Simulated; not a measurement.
# Te4Zr5, PBE: a self-consistent calculation at fixed positions

Program: an electronic-structure code (development build), plane waves with its own PAW datasets. The cell is disordered. It was generated, and needn't be a real material.

## Input

Lengths are in Å, energies in eV and positions fractional. Keys for the starting density, mixing and convergence are left out.

```yaml
crystal:
  lattice:
    - [6.532938, -0.140792, 0.124802]
    - [-0.478086, 5.440409, 0.531078]
    - [1.113999, 1.536613, 7.111639]
  atoms:
    - { symbol: Te, position: [0.686308, 0.475991, 0.374907] }
    - { symbol: Te, position: [0.421643, 0.663607, 0.608078] }
    - { symbol: Te, position: [0.310717, 0.812774, 0.156194] }
    - { symbol: Te, position: [0.354442, 0.132225, 0.387262] }
    - { symbol: Zr, position: [0.775948, 0.054193, 0.208158] }
    - { symbol: Zr, position: [0.952215, 0.186743, 0.635998] }
    - { symbol: Zr, position: [0.237945, 0.35965, 0.010628] }
    - { symbol: Zr, position: [0.991245, 0.72709, 0.536494] }
    - { symbol: Zr, position: [0.70108, 0.674687, 0.95348] }
kpoints:
  mp_grid: { grid: [3, 4, 3], shift: [0.0, 0.0, 0.0] }
magnetization:
  spin_polarized: false
scf:
  occupations: { method: fermi_dirac }
  lower_state_search: "off"
hamiltonian:
  pseudopotentials: { kind: paw }
  xc: pbe
basis:
  ecutwfc: 420
```

## Result

- Free energy: -48835.9075 eV per cell, -5426.2119 eV per atom (its zero depends on the PAW datasets)
- Energy extrapolated to zero smearing: -48835.7532 eV per cell
- Valence electrons: 124
- k-points at the start of the run: 19
- Spin: not polarised

Electrons near each atom are the smooth valence density's integral over a sphere (radii in Å: Te 1.40, Zr 1.40). The spheres may overlap, only waves up to 11 Å⁻¹ are summed, and the values aren't ionic charges.

| Atom | Electrons |
|---|---|
| Te 1 | 14.38 |
| Te 2 | 14.25 |
| Te 3 | 14.22 |
| Te 4 | 14.41 |
| Zr 5 | 9.96 |
| Zr 6 | 10.01 |
| Zr 7 | 9.94 |
| Zr 8 | 10.21 |
| Zr 9 | 9.91 |

Long-wave Fourier components of the smooth valence density, as the integral over the cell of the density times exp(-iG·r), in electrons:

| h k l | d, Å | Re | Im |
|---|---|---|---|
| 0 0 1 | 6.899 | -17.9 | -19.7 |
| 1 0 0 | 6.359 | -12.3 | -4.75 |
| 1 0 1 | 5.244 | -1.46 | 8.80 |
| 0 1 0 | 5.185 | -4.92 | 10.3 |
| 0 1 1 | 4.950 | -4.19 | -8.22 |
| 1 -1 0 | 4.384 | 6.35 | 0.79 |
| 1 0 -1 | 4.260 | 1.01 | -13.8 |
| 1 -1 -1 | 3.922 | 20.5 | 5.80 |
| 1 1 1 | 3.891 | -10.3 | 6.29 |
| 1 1 0 | 3.732 | 7.91 | -16.5 |
| 0 1 -1 | 3.637 | 7.09 | 12.3 |
| 1 -1 1 | 3.513 | -15.4 | 23.8 |
| 0 0 2 | 3.450 | 11.6 | -9.46 |
| 0 1 2 | 3.401 | 3.40 | -2.54 |

This state isn't known to be the ground state.
